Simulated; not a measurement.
# Lu2O6B2, a composed functional: a self-consistent calculation at fixed positions

Program: an electronic-structure code (development build), plane waves with its own PAW datasets. The cell is strained, with displaced atoms. It was generated, and needn't be a real material.

## Input

Lengths are in Å, energies in eV and positions fractional. Keys for the starting density, mixing and convergence are left out.

```yaml
crystal:
  lattice:
    - [2.502517, 4.266022, 0.049253]
    - [-2.527845, 4.280644, -0.00112]
    - [-2.464021, 1.462305, 5.504231]
  atoms:
    - { symbol: Lu, position: [0.970525, 0.033069, 0.981355] }
    - { symbol: Lu, position: [0.501081, 0.962408, 0.522335] }
    - { symbol: O, position: [0.970548, 0.774507, 0.765225] }
    - { symbol: O, position: [0.256675, 0.221618, 0.72892] }
    - { symbol: O, position: [0.500989, 0.528174, 0.71649] }
    - { symbol: O, position: [0.040435, 0.217844, 0.227994] }
    - { symbol: O, position: [0.747857, 0.792183, 0.223467] }
    - { symbol: O, position: [0.461947, 0.511949, 0.253793] }
    - { symbol: B, position: [0.290986, 0.471086, 0.738222] }
    - { symbol: B, position: [0.757248, 0.491122, 0.261257] }
kpoints:
  mp_grid: { grid: [4, 5, 3], shift: [0.5, 0.5, 0.0] }
magnetization:
  spin_polarized: false
scf:
  occupations: { method: gaussian, width: 0.0308 }
  lower_state_search: "off"
hamiltonian:
  pseudopotentials: { kind: paw }
  xc: { exchange: pbe, correlation: pbe }
basis:
  ecutwfc: 420
```

## Result

- Free energy: -33194.4611 eV per cell, -3319.4461 eV per atom (its zero depends on the PAW datasets)
- Energy extrapolated to zero smearing: -33194.4611 eV per cell
- Valence electrons: 92
- k-points at the start of the run: 30
- Spin: not polarised

Electrons near each atom are the smooth valence density's integral over a sphere (radii in Å: Lu 1.40, O 0.95, B 1.15). The spheres may overlap, only waves up to 11 Å⁻¹ are summed, and the values aren't ionic charges.

| Atom | Electrons |
|---|---|
| Lu 1 | 22.97 |
| Lu 2 | 23.06 |
| O 3 | 5.73 |
| O 4 | 5.94 |
| O 5 | 6.15 |
| O 6 | 5.80 |
| O 7 | 5.88 |
| O 8 | 5.81 |
| B 9 | 5.59 |
| B 10 | 4.69 |

Long-wave Fourier components of the smooth valence density, as the integral over the cell of the density times exp(-iG·r), in electrons:

| h k l | d, Å | Re | Im |
|---|---|---|---|
| 0 0 1 | 5.520 | -0.03 | 5.36 |
| 1 0 0 | 4.207 | -1.04 | 2.29 |
| 0 1 1 | 4.192 | 1.28 | -2.98 |
| 1 1 0 | 4.126 | 0.26 | -4.39 |
| 0 1 0 | 3.867 | 28.6 | 1.46 |
| 1 1 1 | 3.815 | 27.4 | 3.69 |
| 1 0 -1 | 3.797 | 31.0 | 5.84 |
| 1 0 1 | 3.025 | 44.0 | 3.53 |
| 0 1 2 | 2.980 | 40.0 | -0.13 |
| 1 1 -1 | 2.957 | 39.4 | 4.02 |
| 0 0 2 | 2.760 | 4.76 | -5.22 |
| 0 1 -1 | 2.649 | 1.98 | -9.65 |
| 1 1 2 | 2.632 | -1.99 | 4.61 |
| 1 0 -2 | 2.601 | 1.32 | -5.10 |

This state isn't known to be the ground state.
